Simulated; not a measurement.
# MoNiO6Sr2, a composed functional: a self-consistent calculation at fixed positions

Program: an electronic-structure code (development build), plane waves with its own PAW datasets. The cell is a known structure type with other elements put in, at an estimated volume. It was generated, and needn't be a real material.

## Input

Lengths are in Å, energies in eV and positions fractional. Keys for the starting density, mixing and convergence are left out.

```yaml
crystal:
  lattice:
    - [0.0, 5.558786, 0.0]
    - [5.558786, 0.0, 0.0]
    - [2.779393, 2.779393, -3.96865]
  atoms:
    - { symbol: Mo, position: [0.5, 0.5, 0.0] }
    - { symbol: Ni, position: [0.0, 0.0, 0.0] }
    - { symbol: O, position: [0.2277, 0.2861, 0.0] }
    - { symbol: O, position: [0.2861, 0.7723, 0.0] }
    - { symbol: O, position: [0.7723, 0.7139, 0.0] }
    - { symbol: O, position: [0.7139, 0.2277, 0.0] }
    - { symbol: O, position: [0.2571, 0.2571, 0.4858] }
    - { symbol: O, position: [0.7429, 0.7429, 0.5142] }
    - { symbol: Sr, position: [0.75, 0.25, 0.5] }
    - { symbol: Sr, position: [0.25, 0.75, 0.5] }
kpoints:
  mp_grid: { grid: [4, 4, 5], shift: [0.5, 0.5, 0.0] }
magnetization:
  spin_polarized: false
scf:
  occupations: { method: fermi_dirac, width: 0.0793 }
  lower_state_search: "off"
hamiltonian:
  pseudopotentials: { kind: paw }
  xc: { exchange: r2scan, correlation: pbe }
basis:
  ecutwfc: 500
```

## Result

- Free energy: -21341.3374 eV per cell, -2134.1337 eV per atom (its zero depends on the PAW datasets)
- Energy extrapolated to zero smearing: -21341.2961 eV per cell
- Valence electrons: 88
- k-points at the start of the run: 40
- Spin: not polarised

Electrons near each atom are the smooth valence density's integral over a sphere (radii in Å: Mo 1.40, Ni 1.38, O 0.95, Sr 1.40). The spheres may overlap, only waves up to 11 Å⁻¹ are summed, and the values aren't ionic charges.

| Atom | Electrons |
|---|---|
| Mo 1 | 13.67 |
| Ni 2 | 17.81 |
| O 3 | 5.77 |
| O 4 | 5.77 |
| O 5 | 5.77 |
| O 6 | 5.77 |
| O 7 | 5.76 |
| O 8 | 5.76 |
| Sr 9 | 8.01 |
| Sr 10 | 8.01 |

Long-wave Fourier components of the smooth valence density, as its integral over the cell times exp(-iG·r), in electrons:

| h k l | d, Å | Re | Im |
|---|---|---|---|
| 0 1 0 | 4.553 | 3.97 | 0.00 |
| 0 1 1 | 4.553 | 3.97 | 0.00 |
| 1 0 0 | 4.553 | 3.97 | 0.00 |
| 1 0 1 | 4.553 | 3.97 | 0.00 |
| 0 0 1 | 3.969 | 22.6 | 0.00 |
| 1 1 1 | 3.931 | 21.8 | 0.00 |
| 1 -1 0 | 3.931 | 21.8 | 0.00 |
| 1 1 0 | 2.793 | 19.2 | 0.00 |
| 1 1 2 | 2.793 | 19.2 | 0.00 |
| 1 -1 1 | 2.793 | 19.2 | 0.00 |
| 1 -1 -1 | 2.793 | 19.2 | 0.00 |
| 0 2 1 | 2.779 | 20.9 | 0.00 |
| 2 0 1 | 2.779 | 20.9 | 0.00 |
| 0 1 2 | 2.389 | 6.62 | 0.00 |

This state isn't known to be the ground state.
